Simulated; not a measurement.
# Rh4B4, PBE: a self-consistent calculation at fixed positions

Program: an electronic-structure code (development build), plane waves with its own PAW datasets. The cell is a known structure type with other elements put in, at an estimated volume. It was generated, and needn't be a real material.

## Input

Lengths are in Å, energies in eV and positions fractional. Keys for the starting density, mixing and convergence are left out.

```yaml
crystal:
  lattice:
    - [4.080106, 0.0, 0.0]
    - [0.0, 4.06232, 0.0]
    - [1.928499, 0.0, 4.427119]
  atoms:
    - { symbol: Rh, position: [0.2, 0.8501, 0.1006] }
    - { symbol: Rh, position: [0.3, 0.3501, 0.3994] }
    - { symbol: Rh, position: [0.8, 0.1499, 0.8994] }
    - { symbol: Rh, position: [0.7, 0.6499, 0.6006] }
    - { symbol: B, position: [0.197, 0.862, 0.606] }
    - { symbol: B, position: [0.303, 0.362, 0.894] }
    - { symbol: B, position: [0.803, 0.138, 0.394] }
    - { symbol: B, position: [0.697, 0.638, 0.106] }
kpoints:
  mp_grid: { grid: [5, 5, 4], shift: [0.0, 0.5, 0.5] }
magnetization:
  spin_polarized: false
scf:
  occupations: { method: fermi_dirac }
  lower_state_search: "off"
hamiltonian:
  pseudopotentials: { kind: paw }
  xc: pbe
basis:
  ecutwfc: 420
```

## Result

- Free energy: -26233.5412 eV per cell, -3279.1927 eV per atom (its zero depends on the PAW datasets)
- Energy extrapolated to zero smearing: -26233.4820 eV per cell
- Valence electrons: 80
- k-points at the start of the run: 30
- Spin: not polarised

Electrons near each atom are the smooth valence density's integral over a sphere (radii in Å: Rh 1.40, B 1.15). The spheres may overlap, only waves up to 11 Å⁻¹ are summed, and the values aren't ionic charges.

| Atom | Electrons |
|---|---|
| Rh 1 | 17.17 |
| Rh 2 | 17.17 |
| Rh 3 | 17.17 |
| Rh 4 | 17.17 |
| B 5 | 3.09 |
| B 6 | 3.09 |
| B 7 | 3.09 |
| B 8 | 3.09 |

Long-wave Fourier components of the smooth valence density, as its integral over the cell times exp(-iG·r), in electrons:

| h k l | d, Å | Re | Im |
|---|---|---|---|
| 1 0 1 | 3.670 | -13.1 | 0.00 |
| 0 1 1 | 2.993 | 17.5 | 0.00 |
| 0 1 -1 | 2.993 | 17.5 | 0.00 |
| 1 1 0 | 2.752 | 8.19 | 0.00 |
| 1 -1 0 | 2.752 | 8.19 | 0.00 |
| 1 1 1 | 2.723 | 26.9 | 0.00 |
| 1 -1 1 | 2.723 | -26.9 | 0.00 |
| 1 0 -1 | 2.420 | 25.1 | 0.00 |
| 0 0 2 | 2.214 | 9.89 | 0.00 |
| 1 1 -1 | 2.079 | 12.5 | 0.00 |
| 1 -1 -1 | 2.079 | -12.5 | 0.00 |
| 1 1 2 | 2.043 | -14.3 | 0.00 |
| 1 -1 2 | 2.043 | -14.3 | 0.00 |
| 0 2 0 | 2.031 | -8.60 | 0.00 |

This state isn't known to be the ground state.
